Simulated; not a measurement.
# Zr4As7, a composed functional: a self-consistent calculation at fixed positions

Program: an electronic-structure code (development build), plane waves with its own PAW datasets. The cell is a crystal's, with a point defect. It was generated, and needn't be a real material.

## Input

Lengths are in Å, energies in eV and positions fractional. Keys for the starting density, mixing and convergence are left out.

```yaml
crystal:
  lattice:
    - [6.655699, 0.038217, 0.058574]
    - [0.050726, 8.670179, -0.098933]
    - [0.031772, -0.04043, 3.557635]
  atoms:
    - { symbol: Zr, position: [0.24016, 0.851779, 0.211787] }
    - { symbol: Zr, position: [0.776405, 0.14991, 0.764683] }
    - { symbol: Zr, position: [0.755295, 0.671201, 0.285426] }
    - { symbol: Zr, position: [0.254548, 0.344065, 0.726494] }
    - { symbol: As, position: [0.077821, 0.142713, 0.228392] }
    - { symbol: As, position: [0.915147, 0.838655, 0.704788] }
    - { symbol: As, position: [0.556666, 0.350002, 0.221412] }
    - { symbol: As, position: [0.134132, 0.527765, 0.245673] }
    - { symbol: As, position: [0.872695, 0.4458, 0.672023] }
    - { symbol: As, position: [0.62491, 0.93828, 0.268872] }
    - { symbol: As, position: [0.373746, 0.024263, 0.703072] }
kpoints:
  mp_grid: { grid: [3, 2, 5], shift: [0.5, 0.5, 0.0] }
magnetization:
  spin_polarized: false
scf:
  occupations: { method: fermi_dirac }
  lower_state_search: "off"
hamiltonian:
  pseudopotentials: { kind: paw }
  xc: { exchange: r2scan, correlation: pbe }
basis:
  ecutwfc: 500
```

## Result

- Free energy: -50832.3920 eV per cell, -4621.1265 eV per atom (its zero depends on the PAW datasets)
- Energy extrapolated to zero smearing: -50832.3317 eV per cell
- Valence electrons: 153
- k-points at the start of the run: 15
- Spin: not polarised

Electrons near each atom are the smooth valence density's integral over a sphere (radii in Å: Zr 1.40, As 1.40). The spheres may overlap, only waves up to 11 Å⁻¹ are summed, and the values aren't ionic charges.

| Atom | Electrons |
|---|---|
| Zr 1 | 10.25 |
| Zr 2 | 10.16 |
| Zr 3 | 10.38 |
| Zr 4 | 10.33 |
| As 5 | 14.44 |
| As 6 | 14.58 |
| As 7 | 14.30 |
| As 8 | 14.52 |
| As 9 | 14.43 |
| As 10 | 14.61 |
| As 11 | 14.59 |

Long-wave Fourier components of the smooth valence density, as its integral over the cell times exp(-iG·r), in electrons:

| h k l | d, Å | Re | Im |
|---|---|---|---|
| 0 1 0 | 8.668 | 9.48 | -9.13 |
| 1 0 0 | 6.655 | 12.8 | 4.65 |
| 1 1 0 | 5.309 | -20.8 | 4.33 |
| 1 -1 0 | 5.248 | -5.12 | -8.79 |
| 0 2 0 | 4.334 | 16.7 | 19.8 |
| 1 2 0 | 3.652 | -7.56 | -20.7 |
| 1 -2 0 | 3.612 | -0.21 | 5.42 |
| 0 0 1 | 3.557 | -9.40 | -12.9 |
| 2 0 0 | 3.327 | -8.40 | -4.26 |
| 0 1 -1 | 3.317 | -5.54 | -9.64 |
| 0 1 1 | 3.264 | 7.18 | 3.03 |
| 1 0 1 | 3.160 | -9.32 | 3.90 |
| 2 1 0 | 3.119 | -4.89 | -2.40 |
| 1 0 -1 | 3.114 | 3.07 | -14.4 |

This state isn't known to be the ground state.
